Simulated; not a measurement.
# Na5CdO2P2, PBE: a self-consistent calculation at fixed positions

Program: an electronic-structure code (development build), plane waves with its own PAW datasets. The cell is a crystal's, with a point defect. It was generated, and needn't be a real material.

## Input

Lengths are in Å, energies in eV and positions fractional. Keys for the starting density, mixing and convergence are left out.

```yaml
crystal:
  lattice:
    - [4.5222, -0.051909, -4.464721]
    - [-0.06388, 4.49002, -0.011971]
    - [4.543475, -0.075852, 4.485996]
  atoms:
    - { symbol: Na, position: [0.242874, 0.517257, 0.763944] }
    - { symbol: Na, position: [0.76231, 0.471657, 0.22306] }
    - { symbol: Na, position: [0.986916, 0.041207, 0.486974] }
    - { symbol: Na, position: [0.516333, 0.016813, 0.000128] }
    - { symbol: Cd, position: [0.228874, 0.477472, 0.263025] }
    - { symbol: Na, position: [0.753419, 0.464926, 0.761289] }
    - { symbol: O, position: [0.008252, 0.539388, 0.480691] }
    - { symbol: O, position: [0.505844, 0.496058, 0.002126] }
    - { symbol: P, position: [0.011547, 0.985833, 0.001434] }
    - { symbol: P, position: [0.515961, 0.9958, 0.502299] }
kpoints:
  mp_grid: { grid: [3, 4, 3], shift: [0.0, 0.5, 0.0] }
magnetization:
  spin_polarized: false
scf:
  occupations: { method: fermi_dirac, width: 0.0304 }
  lower_state_search: "off"
hamiltonian:
  pseudopotentials: { kind: paw }
  xc: pbe
total_charge: 2
basis:
  ecutwfc: 420
```

## Result

- Free energy: -18341.3963 eV per cell, -1834.1396 eV per atom (its zero depends on the PAW datasets)
- Energy extrapolated to zero smearing: -18341.3800 eV per cell
- Valence electrons: 85
- k-points at the start of the run: 18
- Spin: not polarised

Electrons near each atom are the smooth valence density's integral over a sphere (radii in Å: Na 1.40, Cd 1.40, O 0.95, P 1.39). The spheres may overlap, only waves up to 11 Å⁻¹ are summed, and the values aren't ionic charges.

| Atom | Electrons |
|---|---|
| Na 1 | 8.34 |
| Na 2 | 8.43 |
| Na 3 | 8.41 |
| Na 4 | 8.41 |
| Cd 5 | 18.69 |
| Na 6 | 8.34 |
| O 7 | 5.55 |
| O 8 | 5.47 |
| P 9 | 3.84 |
| P 10 | 3.76 |

Long-wave Fourier components of the smooth valence density, as its integral over the cell times exp(-iG·r), in electrons:

| h k l | d, Å | Re | Im |
|---|---|---|---|
| 0 0 1 | 6.383 | 1.32 | -11.1 |
| 1 0 0 | 6.354 | 3.58 | -8.12 |
| 1 0 1 | 4.531 | -28.6 | -0.96 |
| 0 1 0 | 4.489 | -28.3 | -5.67 |
| 1 0 -1 | 4.475 | -11.3 | 6.08 |
| 0 1 -1 | 3.713 | 1.56 | -8.07 |
| 1 -1 0 | 3.694 | -4.83 | 9.23 |
| 1 1 0 | 3.639 | -1.15 | 9.28 |
| 0 1 1 | 3.631 | -3.66 | 7.52 |
| 1 -1 1 | 3.235 | 6.74 | -5.56 |
| 0 0 2 | 3.192 | -7.04 | 4.17 |
| 1 1 -1 | 3.178 | -6.46 | -5.83 |
| 2 0 0 | 3.177 | -7.31 | -4.67 |
| 1 -1 -1 | 3.161 | -8.06 | -3.13 |

This state isn't known to be the ground state.
